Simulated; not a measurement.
# Ru4Pu2, BLYP: a self-consistent calculation at fixed positions

Program: an electronic-structure code (development build), plane waves with its own PAW datasets. The cell matches entry 1522327 of the Crystallography Open Database, at 1.001 times its volume per atom.

## Input

Lengths are in Å, energies in eV and positions fractional. Keys for the starting density, mixing and convergence are left out.

```yaml
crystal:
  lattice:
    - [0.0, 3.73750148, 3.73750148]
    - [3.73750148, 0.0, 3.73750148]
    - [3.73750148, 3.73750148, 0.0]
  symmetry: { detect: false, time_reversal: true }
  atoms:
    - { symbol: Ru, position: [0.625, 0.625, 0.625], spin: 2.0 }
    - { symbol: Ru, position: [0.125, 0.625, 0.625], spin: 2.0 }
    - { symbol: Ru, position: [0.625, 0.625, 0.125], spin: 2.0 }
    - { symbol: Ru, position: [0.625, 0.125, 0.625], spin: 2.0 }
    - { symbol: Pu, position: [0.0, 0.0, 0.0], spin: 5.0 }
    - { symbol: Pu, position: [0.25, 0.25, 0.25], spin: 5.0 }
kpoints:
  mp_grid: { grid: [4, 4, 4], shift: [0.0, 0.0, 0.0] }
magnetization:
  spin_polarized: true
scf:
  occupations: { method: fermi_dirac }
  lower_state_search: "off"
hamiltonian:
  pseudopotentials: { kind: paw }
  xc: blyp
basis:
  ecutwfc: 420
```

## Result

- Free energy: -53781.4119 eV per cell, -8963.5686 eV per atom (its zero depends on the PAW datasets)
- Energy extrapolated to zero smearing: -53781.1626 eV per cell
- Valence electrons: 96
- k-points at the start of the run: 36
- Spin: collinear
- Total spin moment of the cell: about 8.1 μB

Electrons near each atom are the smooth valence density's integral over a sphere (radii in Å: Ru 1.40, Pu 1.40). The spheres may overlap, only waves up to 11 Å⁻¹ are summed, and the values aren't ionic charges. The spin moments are the program's own, from other spheres that don't overlap.

| Atom | Electrons | Spin moment, μB |
|---|---|---|
| Ru 1 | 15.39 | -0.45 |
| Ru 2 | 15.39 | -0.45 |
| Ru 3 | 15.39 | -0.45 |
| Ru 4 | 15.39 | -0.45 |
| Pu 5 | 13.44 | 4.65 |
| Pu 6 | 13.44 | 4.65 |

Long-wave Fourier components of the smooth valence density, as the integral over the cell of the density times exp(-iG·r), in electrons:

| h k l | d, Å | Re | Im |
|---|---|---|---|
| 0 0 1 | 4.316 | -6.79 | 6.79 |
| 0 1 0 | 4.316 | -6.79 | 6.79 |
| 1 0 0 | 4.316 | -6.79 | 6.79 |
| 1 1 1 | 4.316 | -6.79 | -6.79 |
| 1 1 2 | 2.643 | 12.2 | 0.00 |
| 1 2 1 | 2.643 | 12.2 | 0.00 |
| 1 -1 0 | 2.643 | 12.2 | 0.00 |
| 2 1 1 | 2.643 | 12.2 | 0.00 |
| 0 1 -1 | 2.643 | 12.2 | 0.00 |
| 1 0 -1 | 2.643 | 12.2 | 0.00 |
| 1 2 2 | 2.254 | 14.5 | -14.5 |
| 1 -1 1 | 2.254 | 14.5 | -14.5 |
| 1 -1 -1 | 2.254 | 14.5 | 14.5 |
| 2 1 2 | 2.254 | 14.5 | -14.5 |

This state isn't known to be the ground state. An open f shell has many self-consistent states, and a run often ends in a higher one.
